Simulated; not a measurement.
# SnNbRh, PBE: a self-consistent calculation at fixed positions

Program: an electronic-structure code (development build), plane waves with its own PAW datasets. The cell is strained, with displaced atoms. It was generated, and needn't be a real material.

## Input

Lengths are in Å, energies in eV and positions fractional. Keys for the starting density, mixing and convergence are left out.

```yaml
crystal:
  lattice:
    - [0.013391, 3.001788, 2.995951]
    - [2.996076, 0.104107, 2.905235]
    - [3.183433, 3.098429, -0.08325]
  atoms:
    - { symbol: Sn, position: [0.212667, 0.225507, 0.28902] }
    - { symbol: Nb, position: [0.99955, 0.99793, 0.022593] }
    - { symbol: Rh, position: [0.519648, 0.480939, 0.525862] }
kpoints:
  mp_grid: { grid: [5, 5, 5], shift: [0.5, 0.0, 0.5] }
magnetization:
  spin_polarized: false
scf:
  occupations: { method: cold, width: 0.256 }
  lower_state_search: "off"
hamiltonian:
  pseudopotentials: { kind: paw }
  xc: pbe
basis:
  ecutwfc: 420
```

## Result

- Free energy: -16977.5005 eV per cell, -5659.1668 eV per atom (its zero depends on the PAW datasets)
- Energy extrapolated to zero smearing: -16977.4906 eV per cell
- Valence electrons: 44
- k-points at the start of the run: 63
- Spin: not polarised

Electrons near each atom are the smooth valence density's integral over a sphere (radii in Å: Sn 1.40, Nb 1.40, Rh 1.40). The spheres may overlap, only waves up to 11 Å⁻¹ are summed, and the values aren't ionic charges.

| Atom | Electrons |
|---|---|
| Sn 1 | 13.05 |
| Nb 2 | 11.43 |
| Rh 3 | 16.47 |

Long-wave Fourier components of the smooth valence density, as the integral over the cell of the density times exp(-iG·r), in electrons:

| h k l | d, Å | Re | Im |
|---|---|---|---|
| 0 0 1 | 3.629 | -6.41 | -8.33 |
| 1 1 1 | 3.501 | -5.40 | 10.1 |
| 1 0 0 | 3.481 | -1.92 | -7.39 |
| 0 1 0 | 3.345 | -2.68 | -10.1 |
| 0 1 1 | 3.074 | 9.46 | -0.59 |
| 1 0 1 | 2.993 | 8.73 | -3.89 |
| 1 1 0 | 2.989 | 9.83 | -3.05 |
| 1 1 2 | 2.219 | 17.5 | -4.26 |
| 1 0 -1 | 2.207 | 17.4 | 3.66 |
| 2 1 1 | 2.120 | 16.3 | -0.51 |
| 0 1 -1 | 2.109 | 16.1 | 4.78 |
| 1 2 1 | 2.084 | 16.3 | 0.81 |
| 1 -1 0 | 2.077 | 16.3 | -1.28 |
| 0 1 2 | 1.910 | -1.15 | 4.90 |

This state isn't known to be the ground state.
